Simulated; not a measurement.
# Sn2Lu2Pt2, PBE with spin-orbit coupling: a self-consistent calculation at fixed positions

Program: an electronic-structure code (development build), plane waves with its own PAW datasets. The cell is a known structure type with other elements put in, at an estimated volume. It was generated, and needn't be a real material.

## Input

Lengths are in Å, energies in eV and positions fractional. Keys for the starting density, mixing and convergence are left out.

```yaml
crystal:
  lattice:
    - [4.496288, 0.0, 0.0]
    - [-2.248144, 3.893902, 0.0]
    - [0.0, 0.0, 7.015568]
  atoms:
    - { symbol: Sn, position: [0.3333, 0.6667, 0.279] }
    - { symbol: Sn, position: [0.6666, 0.3333, 0.779] }
    - { symbol: Lu, position: [0.0, 0.0, 0.0] }
    - { symbol: Lu, position: [0.0, 0.0, 0.5] }
    - { symbol: Pt, position: [0.3333, 0.6667, 0.685] }
    - { symbol: Pt, position: [0.6666, 0.3333, 0.185] }
kpoints:
  mp_grid: { grid: [5, 5, 3], shift: [0.0, 0.0, 0.5] }
magnetization:
  noncollinear: true
  spin_orbit: true
scf:
  occupations: { method: cold, width: 0.094 }
hamiltonian:
  pseudopotentials: { kind: paw_fr }
  xc: pbe
basis:
  ecutwfc: 420
```

## Result

- Free energy: -66672.5468 eV per cell, -11112.0911 eV per atom (its zero depends on the PAW datasets)
- Energy extrapolated to zero smearing: -66672.5491 eV per cell
- Valence electrons: 114
- k-points at the start of the run: 24
- Spin: spinor wavefunctions, with every site's spin moment under 0.01 μB

Electrons near each atom are the smooth valence density's integral over a sphere (radii in Å: Sn 1.40, Lu 1.40, Pt 1.40). The spheres may overlap, only waves up to 11 Å⁻¹ are summed, and the values aren't ionic charges.

| Atom | Electrons |
|---|---|
| Sn 1 | 12.55 |
| Sn 2 | 12.55 |
| Lu 3 | 22.93 |
| Lu 4 | 22.93 |
| Pt 5 | 17.13 |
| Pt 6 | 17.13 |

Long-wave Fourier components of the smooth valence density, as the integral over the cell of the density times exp(-iG·r), in electrons:

| h k l | d, Å | Re | Im |
|---|---|---|---|
| 0 1 0 | 3.894 | 15.9 | 0.00 |
| 1 0 0 | 3.894 | 15.9 | -0.01 |
| 1 -1 0 | 3.894 | 15.9 | -0.01 |
| 0 0 2 | 3.508 | 3.19 | -11.5 |
| 0 1 1 | 3.405 | -3.84 | -11.2 |
| 0 1 -1 | 3.405 | 3.84 | -11.2 |
| 1 0 1 | 3.405 | 3.83 | 11.2 |
| 1 0 -1 | 3.405 | -3.84 | 11.2 |
| 1 -1 1 | 3.405 | -3.83 | -11.2 |
| 1 -1 -1 | 3.405 | 3.84 | -11.2 |
| 0 1 2 | 2.606 | 44.4 | 4.22 |
| 0 1 -2 | 2.606 | 44.4 | -4.22 |
| 1 0 2 | 2.606 | 44.4 | 4.22 |
| 1 0 -2 | 2.606 | 44.4 | -4.21 |

This state isn't known to be the ground state.
